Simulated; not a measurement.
# O8Cr2Cu2, r2SCAN: a self-consistent calculation at fixed positions

Program: an electronic-structure code (development build), plane waves with its own PAW datasets. The cell is a slab in vacuum. It was generated, and needn't be a real material.

## Input

Lengths are in Å, energies in eV and positions fractional. Keys for the starting density, mixing and convergence are left out.

```yaml
crystal:
  lattice:
    - [4.47452, 0.0, 0.0]
    - [0.008714, -5.42542, 0.0]
    - [0.0, 0.0, 21.67651712]
  atoms:
    - { symbol: O, position: [0.228618, 0.455062, 0.55222345] }
    - { symbol: O, position: [0.794575, 0.092365, 0.50126499] }
    - { symbol: Cr, position: [0.505636, 0.655122, 0.57984605] }
    - { symbol: Cr, position: [0.51231, 0.910189, 0.46479855] }
    - { symbol: O, position: [0.727339, 0.36127, 0.60787058] }
    - { symbol: O, position: [0.317554, 0.947892, 0.54109174] }
    - { symbol: O, position: [0.304366, 0.197127, 0.43880594] }
    - { symbol: O, position: [0.718672, 0.617724, 0.50721717] }
    - { symbol: O, position: [0.758195, 0.419193, 0.39212942] }
    - { symbol: O, position: [0.266097, 0.683829, 0.43137158] }
    - { symbol: Cu, position: [0.996363, 0.404285, 0.46641772] }
    - { symbol: Cu, position: [0.023647, 0.166898, 0.57498794] }
kpoints:
  mp_grid: { grid: [4, 4, 1], shift: [0.5, 0.0, 0.0] }
magnetization:
  spin_polarized: false
scf:
  occupations: { method: gaussian, width: 0.0891 }
  lower_state_search: "off"
hamiltonian:
  pseudopotentials: { kind: paw }
  xc: r2scan
efield:
  axis: 3
  dipole_correction: true
basis:
  ecutwfc: 500
```

## Result

- Free energy: -24559.9052 eV per cell, -2046.6588 eV per atom (its zero depends on the PAW datasets)
- Energy extrapolated to zero smearing: -24559.8782 eV per cell
- Valence electrons: 114
- k-points at the start of the run: 8
- Spin: not polarised

Electrons near each atom are the smooth valence density's integral over a sphere (radii in Å: O 0.95, Cr 1.40, Cu 1.40). The spheres may overlap, only waves up to 11 Å⁻¹ are summed, and the values aren't ionic charges.

| Atom | Electrons |
|---|---|
| O 1 | 5.66 |
| O 2 | 5.66 |
| Cr 3 | 14.11 |
| Cr 4 | 14.52 |
| O 5 | 5.55 |
| O 6 | 5.68 |
| O 7 | 5.49 |
| O 8 | 5.64 |
| O 9 | 5.26 |
| O 10 | 5.50 |
| Cu 11 | 19.15 |
| Cu 12 | 19.30 |

Long-wave Fourier components of the smooth valence density, as its integral over the cell times exp(-iG·r), in electrons:

| h k l | d, Å | Re | Im |
|---|---|---|---|
| 0 0 1 | 21.677 | -105 | 7.16 |
| 0 0 2 | 10.838 | 79.0 | -11.4 |
| 0 0 3 | 7.226 | -45.5 | 11.0 |
| 0 1 0 | 5.425 | -10.7 | -14.8 |
| 0 0 4 | 5.419 | 13.2 | -5.68 |
| 0 1 1 | 5.263 | 11.2 | 14.6 |
| 0 1 -1 | 5.263 | 6.02 | 10.8 |
| 0 1 2 | 4.851 | -7.50 | -10.8 |
| 0 1 -2 | 4.851 | 0.81 | -3.93 |
| 1 0 0 | 4.474 | 6.63 | -0.32 |
| 1 0 1 | 4.382 | -6.81 | 2.10 |
| 1 0 -1 | 4.382 | -6.08 | 0.30 |
| 0 1 3 | 4.338 | 1.67 | 5.31 |
| 0 1 -3 | 4.338 | -6.63 | -3.52 |

This state isn't known to be the ground state.
